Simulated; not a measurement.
# B2YIr2Se, r2SCAN: a self-consistent calculation at fixed positions

Program: an electronic-structure code (development build), plane waves with its own PAW datasets. The cell is a crystal's, with a point defect. It was generated, and needn't be a real material.

## Input

Lengths are in Å, energies in eV and positions fractional. Keys for the starting density, mixing and convergence are left out.

```yaml
crystal:
  lattice:
    - [2.944842, 5.053753, 0.026923]
    - [2.953712, -5.05888, 0.019004]
    - [-0.003886, -0.002631, -3.280169]
  atoms:
    - { symbol: B, position: [0.321796, 0.631832, 0.042896] }
    - { symbol: B, position: [0.664366, 0.337313, 0.965304] }
    - { symbol: "Y", position: [0.970182, 0.999414, 0.00671] }
    - { symbol: Ir, position: [0.499292, 0.002583, 0.430387] }
    - { symbol: Ir, position: [0.000143, 0.512145, 0.461695] }
    - { symbol: Se, position: [0.481413, 0.487191, 0.537372] }
kpoints:
  mp_grid: { grid: [4, 4, 6], shift: [0.0, 0.5, 0.5] }
magnetization:
  spin_polarized: false
scf:
  occupations: { method: fermi_dirac }
  lower_state_search: "off"
hamiltonian:
  pseudopotentials: { kind: paw }
  xc: r2scan
total_charge: 2
basis:
  ecutwfc: 500
```

## Result

- Free energy: -33576.1558 eV per cell, -5596.0260 eV per atom (its zero depends on the PAW datasets)
- Energy extrapolated to zero smearing: -33576.1079 eV per cell
- Valence electrons: 65
- k-points at the start of the run: 48
- Spin: not polarised

Electrons near each atom are the smooth valence density's integral over a sphere (radii in Å: B 1.15, Y 1.40, Ir 1.40, Se 1.40). The spheres may overlap, only waves up to 11 Å⁻¹ are summed, and the values aren't ionic charges.

| Atom | Electrons |
|---|---|
| B 1 | 2.59 |
| B 2 | 2.49 |
| Y 3 | 8.44 |
| Ir 4 | 15.60 |
| Ir 5 | 15.68 |
| Se 6 | 15.00 |

Long-wave Fourier components of the smooth valence density, as its integral over the cell times exp(-iG·r), in electrons:

| h k l | d, Å | Re | Im |
|---|---|---|---|
| 0 1 0 | 5.099 | -8.22 | -0.48 |
| 1 0 0 | 5.091 | -7.81 | -0.24 |
| 1 -1 0 | 5.056 | -8.28 | 0.73 |
| 0 0 1 | 3.280 | -22.8 | -4.94 |
| 1 1 0 | 2.949 | -1.65 | 4.31 |
| 1 -2 0 | 2.929 | -3.70 | 2.09 |
| 2 -1 0 | 2.925 | -3.67 | -0.33 |
| 1 0 -1 | 2.768 | 13.1 | 2.90 |
| 0 1 -1 | 2.767 | 13.2 | 4.35 |
| 1 -1 -1 | 2.754 | 10.4 | -6.92 |
| 0 1 1 | 2.750 | 14.6 | -4.01 |
| 1 -1 1 | 2.750 | 10.8 | 9.59 |
| 1 0 1 | 2.747 | 12.6 | 1.14 |
| 0 2 0 | 2.550 | 29.5 | -0.05 |

This state isn't known to be the ground state.
